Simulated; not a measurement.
# La3Os2O10, PBE: a self-consistent calculation at fixed positions

Program: an electronic-structure code (development build), plane waves with its own PAW datasets. The cell is strained, with displaced atoms. It was generated, and needn't be a real material.

## Input

Lengths are in Å, energies in eV and positions fractional. Keys for the starting density, mixing and convergence are left out.

```yaml
crystal:
  lattice:
    - [3.809796, 3.989419, -0.0166]
    - [3.731099, -3.911236, 0.049066]
    - [2.860059, 0.081656, -6.120596]
  atoms:
    - { symbol: La, position: [0.486997, 0.491996, 0.999772] }
    - { symbol: La, position: [0.234306, 0.765711, 0.502956] }
    - { symbol: La, position: [0.751995, 0.260123, 0.509388] }
    - { symbol: Os, position: [0.166854, 0.14444, 0.790433] }
    - { symbol: Os, position: [0.87475, 0.845996, 0.172238] }
    - { symbol: O, position: [0.834934, 0.881058, 0.876815] }
    - { symbol: O, position: [0.134179, 0.144671, 0.104089] }
    - { symbol: O, position: [0.377127, 0.880163, 0.801618] }
    - { symbol: O, position: [0.063219, 0.63075, 0.197381] }
    - { symbol: O, position: [0.596065, 0.120581, 0.237723] }
    - { symbol: O, position: [0.868651, 0.361962, 0.777406] }
    - { symbol: O, position: [0.382321, 0.414117, 0.744501] }
    - { symbol: O, position: [0.550632, 0.591037, 0.300206] }
    - { symbol: O, position: [0.154587, 0.191247, 0.542452] }
    - { symbol: O, position: [0.844073, 0.818944, 0.464555] }
kpoints:
  mp_grid: { grid: [4, 4, 3], shift: [0.0, 0.0, 0.0] }
magnetization:
  spin_polarized: false
scf:
  occupations: { method: fermi_dirac }
  lower_state_search: "off"
hamiltonian:
  pseudopotentials: { kind: paw }
  xc: pbe
basis:
  ecutwfc: 420
```

## Result

- Free energy: -47197.2430 eV per cell, -3146.4829 eV per atom (its zero depends on the PAW datasets)
- Energy extrapolated to zero smearing: -47197.1204 eV per cell
- Valence electrons: 125
- k-points at the start of the run: 26
- Spin: not polarised

Electrons near each atom are the smooth valence density's integral over a sphere (radii in Å: La 1.40, Os 1.40, O 0.95). The spheres may overlap, only waves up to 11 Å⁻¹ are summed, and the values aren't ionic charges.

| Atom | Electrons |
|---|---|
| La 1 | 8.45 |
| La 2 | 8.37 |
| La 3 | 8.35 |
| Os 4 | 16.79 |
| Os 5 | 16.39 |
| O 6 | 5.69 |
| O 7 | 5.75 |
| O 8 | 5.74 |
| O 9 | 6.04 |
| O 10 | 5.64 |
| O 11 | 5.72 |
| O 12 | 6.01 |
| O 13 | 5.77 |
| O 14 | 6.03 |
| O 15 | 5.79 |

Long-wave Fourier components of the smooth valence density, as its integral over the cell times exp(-iG·r), in electrons:

| h k l | d, Å | Re | Im |
|---|---|---|---|
| 0 0 1 | 6.132 | 2.19 | 2.81 |
| 1 0 0 | 5.202 | 12.2 | -2.48 |
| 0 1 0 | 5.144 | 11.0 | -0.79 |
| 1 0 1 | 4.830 | 19.3 | -1.61 |
| 0 1 1 | 4.709 | 22.3 | 3.14 |
| 1 -1 0 | 3.949 | 26.0 | -3.18 |
| 1 1 1 | 3.727 | 19.7 | 2.79 |
| 0 1 -1 | 3.457 | -16.6 | 0.42 |
| 1 0 -1 | 3.446 | -16.4 | 0.28 |
| 1 1 0 | 3.423 | 4.39 | 1.38 |
| 1 -1 1 | 3.346 | 9.60 | 0.79 |
| 1 -1 -1 | 3.295 | 17.0 | -0.76 |
| 1 0 2 | 3.131 | -1.16 | -6.81 |
| 0 1 2 | 3.077 | -3.59 | 2.38 |

This state isn't known to be the ground state.
